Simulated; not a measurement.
# Tl4W3, PBE +U: a self-consistent calculation at fixed positions

Program: an electronic-structure code (development build), plane waves with its own PAW datasets. The cell is a known structure type with other elements put in, at an estimated volume. It was generated, and needn't be a real material.

## Input

Lengths are in Å, energies in eV and positions fractional. Keys for the starting density, mixing and convergence are left out.

```yaml
crystal:
  lattice:
    - [5.442268, 0.0, 0.0]
    - [0.0, 5.442268, 0.0]
    - [0.0, 0.0, 5.442268]
  atoms:
    - { symbol: Tl, position: [0.5, 0.5, 0.5] }
    - { symbol: Tl, position: [0.5, 0.0, 0.0] }
    - { symbol: Tl, position: [0.0, 0.5, 0.0] }
    - { symbol: Tl, position: [0.0, 0.0, 0.5] }
    - { symbol: W, position: [0.5, 0.5, 0.0], spin: 1, spin_axis: [1.0, 0.0, 0.0] }
    - { symbol: W, position: [0.0, 0.5, 0.5], spin: 1, spin_axis: [-0.5, 0.86602, 0.0] }
    - { symbol: W, position: [0.5, 0.0, 0.5], spin: 1, spin_axis: [-0.49999, -0.86603, 0.0] }
kpoints:
  mp_grid: { grid: [4, 4, 4], shift: [0.5, 0.5, 0.5] }
magnetization:
  noncollinear: true
  spin_orbit: false
scf:
  occupations: { method: fermi_dirac }
hamiltonian:
  pseudopotentials: { kind: paw }
  xc: pbe
  hubbard:
    projectors: all-electron-ortho-atomic
    sites: [{ species: W, l: d, u_eff: 3.84 }]
basis:
  ecutwfc: 420
```

## Result

- Free energy: -76908.2670 eV per cell, -10986.8953 eV per atom (its zero depends on the PAW datasets)
- Energy extrapolated to zero smearing: -76908.1899 eV per cell
- Valence electrons: 94
- k-points at the start of the run: 16
- Spin: spinor wavefunctions
- Total spin moment of the cell: about (0.2, -0.3, 0.0) μB

Electrons near each atom are the smooth valence density's integral over a sphere (radii in Å: Tl 1.40, W 1.40). The spheres may overlap, only waves up to 11 Å⁻¹ are summed, and the values aren't ionic charges. The spin moments are the program's own, under a smooth weight round each atom that overlaps its neighbours', so an atom can show some of a neighbour's spin and they needn't add up to the total.

| Atom | Electrons | Spin moment (x, y, z), μB |
|---|---|---|
| Tl 1 | 11.77 | 0.00, 0.00, 0.00 |
| Tl 2 | 11.57 | 0.01, -0.03, 0.00 |
| Tl 3 | 11.57 | 0.01, 0.02, 0.00 |
| Tl 4 | 11.57 | -0.02, -0.01, 0.00 |
| W 5 | 12.43 | 1.70, -0.06, 0.00 |
| W 6 | 12.42 | -0.83, 1.38, 0.00 |
| W 7 | 12.43 | -0.75, -1.53, 0.00 |

Eigenvalues of the Hubbard occupation matrices (spin and orbital together):

- W 5 5d: 0.07 0.10 0.11 0.40 0.51 0.68 0.71 0.84 0.85 0.89
- W 6 5d: 0.07 0.11 0.11 0.46 0.52 0.67 0.71 0.82 0.82 0.89
- W 7 5d: 0.07 0.10 0.11 0.40 0.51 0.68 0.71 0.84 0.85 0.89

Long-wave Fourier components of the smooth valence density, as its integral over the cell times exp(-iG·r), in electrons:

| h k l | d, Å | Re | Im |
|---|---|---|---|
| 0 0 1 | 5.442 | -11.4 | 0.00 |
| 0 1 0 | 5.442 | -11.4 | 0.00 |
| 1 0 0 | 5.442 | -11.4 | 0.00 |
| 0 1 1 | 3.848 | -9.34 | 0.00 |
| 0 1 -1 | 3.848 | -9.34 | 0.00 |
| 1 0 1 | 3.848 | -9.34 | 0.00 |
| 1 0 -1 | 3.848 | -9.34 | 0.00 |
| 1 1 0 | 3.848 | -9.34 | 0.00 |
| 1 -1 0 | 3.848 | -9.34 | 0.00 |
| 1 1 1 | 3.142 | -5.77 | 0.00 |
| 1 1 -1 | 3.142 | -5.77 | 0.00 |
| 1 -1 1 | 3.142 | -5.77 | 0.00 |
| 1 -1 -1 | 3.142 | -5.77 | 0.00 |
| 0 0 2 | 2.721 | 44.0 | 0.00 |

This state isn't known to be the ground state.
